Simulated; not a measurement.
# H2K, r2SCAN: a self-consistent calculation at fixed positions

Program: an electronic-structure code (development build), plane waves with its own PAW datasets. The cell is a known structure type with other elements put in, at an estimated volume. It was generated, and needn't be a real material.

## Input

Lengths are in Å, energies in eV and positions fractional. Keys for the starting density, mixing and convergence are left out.

```yaml
crystal:
  lattice:
    - [0.0, 2.927959, 2.927959]
    - [2.927959, 0.0, 2.927959]
    - [2.927959, 2.927959, 0.0]
  atoms:
    - { symbol: H, position: [0.25, 0.25, 0.25] }
    - { symbol: H, position: [0.75, 0.75, 0.75] }
    - { symbol: K, position: [0.0, 0.0, 0.0] }
kpoints:
  mp_grid: { grid: [5, 5, 5], shift: [0.0, 0.0, 0.0] }
magnetization:
  spin_polarized: false
scf:
  occupations: { method: fermi_dirac }
  lower_state_search: "off"
hamiltonian:
  pseudopotentials: { kind: paw }
  xc: r2scan
basis:
  ecutwfc: 500
```

## Result

- Free energy: -1572.2624 eV per cell, -524.0875 eV per atom (its zero depends on the PAW datasets)
- Energy extrapolated to zero smearing: -1572.2236 eV per cell
- Valence electrons: 11
- k-points at the start of the run: 10
- Spin: not polarised

Electrons near each atom are the smooth valence density's integral over a sphere (radii in Å: H 0.66, K 1.40). The spheres may overlap, only waves up to 11 Å⁻¹ are summed, and the values aren't ionic charges.

| Atom | Electrons |
|---|---|
| H 1 | 0.55 |
| H 2 | 0.55 |
| K 3 | 7.90 |

Long-wave Fourier components of the smooth valence density, as its integral over the cell times exp(-iG·r), in electrons:

| h k l | d, Å | Re | Im |
|---|---|---|---|
| 0 0 1 | 3.381 | 5.60 | 0.00 |
| 0 1 0 | 3.381 | 5.60 | 0.00 |
| 1 0 0 | 3.381 | 5.60 | 0.00 |
| 1 1 1 | 3.381 | 5.60 | 0.00 |
| 0 1 1 | 2.928 | 3.55 | 0.00 |
| 1 0 1 | 2.928 | 3.55 | 0.00 |
| 1 1 0 | 2.928 | 3.55 | 0.00 |
| 0 1 -1 | 2.070 | 4.01 | 0.00 |
| 1 0 -1 | 2.070 | 4.01 | 0.00 |
| 1 1 2 | 2.070 | 4.01 | 0.00 |
| 1 -1 0 | 2.070 | 4.01 | 0.00 |
| 1 2 1 | 2.070 | 4.01 | 0.00 |
| 2 1 1 | 2.070 | 4.01 | 0.00 |
| 0 1 2 | 1.766 | 2.25 | 0.00 |

This state isn't known to be the ground state.
